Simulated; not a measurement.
# Se4Ho2Rb2, r2SCAN: a self-consistent calculation at fixed positions

Program: an electronic-structure code (development build), plane waves with its own PAW datasets. The cell is strained, with displaced atoms. It was generated, and needn't be a real material.

## Input

Lengths are in Å, energies in eV and positions fractional. Keys for the starting density, mixing and convergence are left out.

```yaml
crystal:
  lattice:
    - [6.161653, 3.706872, 0.228734]
    - [-2.10674, 3.79842, 0.023267]
    - [-1.886863, 1.443673, 8.261656]
  atoms:
    - { symbol: Se, position: [0.096293, 0.660256, 0.702267] }
    - { symbol: Se, position: [0.637171, 0.140523, 0.711424] }
    - { symbol: Se, position: [0.390186, 0.864681, 0.290615] }
    - { symbol: Se, position: [0.886364, 0.355107, 0.31351] }
    - { symbol: Ho, position: [0.242573, 0.229759, 0.503657] }
    - { symbol: Ho, position: [0.755003, 0.703603, 0.500912] }
    - { symbol: Rb, position: [0.999919, 0.995295, 0.001617] }
    - { symbol: Rb, position: [0.496815, 0.513631, 0.000687] }
kpoints:
  mp_grid: { grid: [3, 4, 2], shift: [0.5, 0.5, 0.0] }
magnetization:
  spin_polarized: false
scf:
  occupations: { method: fermi_dirac }
  lower_state_search: standard
hamiltonian:
  pseudopotentials: { kind: paw }
  xc: r2scan
basis:
  ecutwfc: 500
```

## Result

- Free energy: -51138.8616 eV per cell, -6392.3577 eV per atom (its zero depends on the PAW datasets)
- Energy extrapolated to zero smearing: -51138.5053 eV per cell
- Valence electrons: 124
- k-points at the start of the run: 12
- Spin: not polarised

Electrons near each atom are the smooth valence density's integral over a sphere (radii in Å: Se 1.40, Ho 1.40, Rb 1.40). The spheres may overlap, only waves up to 11 Å⁻¹ are summed, and the values aren't ionic charges.

| Atom | Electrons |
|---|---|
| Se 1 | 15.08 |
| Se 2 | 15.05 |
| Se 3 | 15.05 |
| Se 4 | 15.12 |
| Ho 5 | 18.70 |
| Ho 6 | 18.78 |
| Rb 7 | 7.46 |
| Rb 8 | 7.47 |

Long-wave Fourier components of the smooth valence density, as the integral over the cell of the density times exp(-iG·r), in electrons:

| h k l | d, Å | Re | Im |
|---|---|---|---|
| 0 0 1 | 8.276 | -41.0 | 1.01 |
| 1 0 0 | 7.165 | 3.79 | 2.99 |
| 1 0 -1 | 5.654 | -1.40 | -4.62 |
| 1 0 1 | 5.207 | -6.62 | 1.18 |
| 0 1 1 | 4.208 | 3.18 | 2.30 |
| 0 1 0 | 4.189 | -0.67 | 0.58 |
| 0 0 2 | 4.138 | 0.65 | 1.19 |
| 1 0 -2 | 3.719 | 3.84 | -1.29 |
| 1 1 0 | 3.708 | -16.3 | -6.94 |
| 1 1 1 | 3.651 | -7.56 | 9.50 |
| 1 -1 -1 | 3.607 | -13.9 | 5.99 |
| 2 0 0 | 3.583 | -13.1 | 0.33 |
| 1 -1 0 | 3.532 | -8.05 | -6.27 |
| 1 0 2 | 3.461 | -0.34 | -1.36 |

This state isn't known to be the ground state. Spin polarisation was switched off, and a magnetic state may lie much lower.
